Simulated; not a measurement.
# S3SeHf8, RPBE: a self-consistent calculation at fixed positions

Program: an electronic-structure code (development build), plane waves with its own PAW datasets. The cell is a crystal's, with a point defect. It was generated, and needn't be a real material.

## Input

Lengths are in Å, energies in eV and positions fractional. Keys for the starting density, mixing and convergence are left out.

```yaml
crystal:
  lattice:
    - [-6.981873, 0.056576, 0.025477]
    - [-0.025477, 0.005945, 6.903573]
    - [3.421622, 6.831183, 3.444993]
  atoms:
    - { symbol: S, position: [0.005205, 0.990503, 0.020369] }
    - { symbol: S, position: [0.495301, 0.530179, 0.97709] }
    - { symbol: Se, position: [0.756577, 0.758327, 0.5269] }
    - { symbol: S, position: [0.226216, 0.234828, 0.499191] }
    - { symbol: Hf, position: [0.945079, 0.176557, 0.301597] }
    - { symbol: Hf, position: [0.429784, 0.614139, 0.270504] }
    - { symbol: Hf, position: [0.61746, 0.855241, 0.745516] }
    - { symbol: Hf, position: [0.058771, 0.415398, 0.728459] }
    - { symbol: Hf, position: [0.619569, 0.291386, 0.737524] }
    - { symbol: Hf, position: [0.152239, 0.895676, 0.733914] }
    - { symbol: Hf, position: [0.874191, 0.6001, 0.276586] }
    - { symbol: Hf, position: [0.371292, 0.09329, 0.213034] }
kpoints:
  mp_grid: { grid: [3, 3, 3], shift: [0.5, 0.5, 0.5] }
magnetization:
  spin_polarized: false
scf:
  occupations: { method: fermi_dirac }
  lower_state_search: "off"
hamiltonian:
  pseudopotentials: { kind: paw }
  xc: rpbe
basis:
  ecutwfc: 420
```

## Result

- Free energy: -134057.6938 eV per cell, -11171.4745 eV per atom (its zero depends on the PAW datasets)
- Energy extrapolated to zero smearing: -134057.4533 eV per cell
- Valence electrons: 242
- k-points at the start of the run: 14
- Spin: not polarised

Electrons near each atom are the smooth valence density's integral over a sphere (radii in Å: S 1.32, Se 1.40, Hf 1.40). The spheres may overlap, only waves up to 11 Å⁻¹ are summed, and the values aren't ionic charges.

| Atom | Electrons |
|---|---|
| S 1 | 5.21 |
| S 2 | 5.22 |
| Se 3 | 15.15 |
| S 4 | 5.64 |
| Hf 5 | 24.15 |
| Hf 6 | 23.73 |
| Hf 7 | 23.80 |
| Hf 8 | 23.82 |
| Hf 9 | 23.74 |
| Hf 10 | 23.81 |
| Hf 11 | 23.82 |
| Hf 12 | 23.69 |

Long-wave Fourier components of the smooth valence density, as its integral over the cell times exp(-iG·r), in electrons:

| h k l | d, Å | Re | Im |
|---|---|---|---|
| 0 0 1 | 6.856 | -26.8 | 4.51 |
| 1 0 0 | 6.263 | 3.44 | 11.0 |
| 1 0 -1 | 6.180 | -5.36 | -15.1 |
| 0 1 1 | 6.170 | 1.83 | 5.73 |
| 0 1 0 | 6.162 | 1.37 | 4.23 |
| 1 1 0 | 4.927 | -18.9 | -32.3 |
| 1 -1 -1 | 4.891 | -8.92 | 15.0 |
| 1 1 1 | 4.025 | -10.1 | 4.64 |
| 1 -1 0 | 4.001 | 5.87 | -2.46 |
| 1 1 -1 | 3.977 | 39.3 | 3.98 |
| 1 -1 -2 | 3.962 | 60.7 | 0.48 |
| 1 0 1 | 3.853 | -20.3 | -15.3 |
| 0 1 2 | 3.814 | 3.17 | -1.36 |
| 0 1 -1 | 3.808 | 9.31 | -18.1 |

This state isn't known to be the ground state.
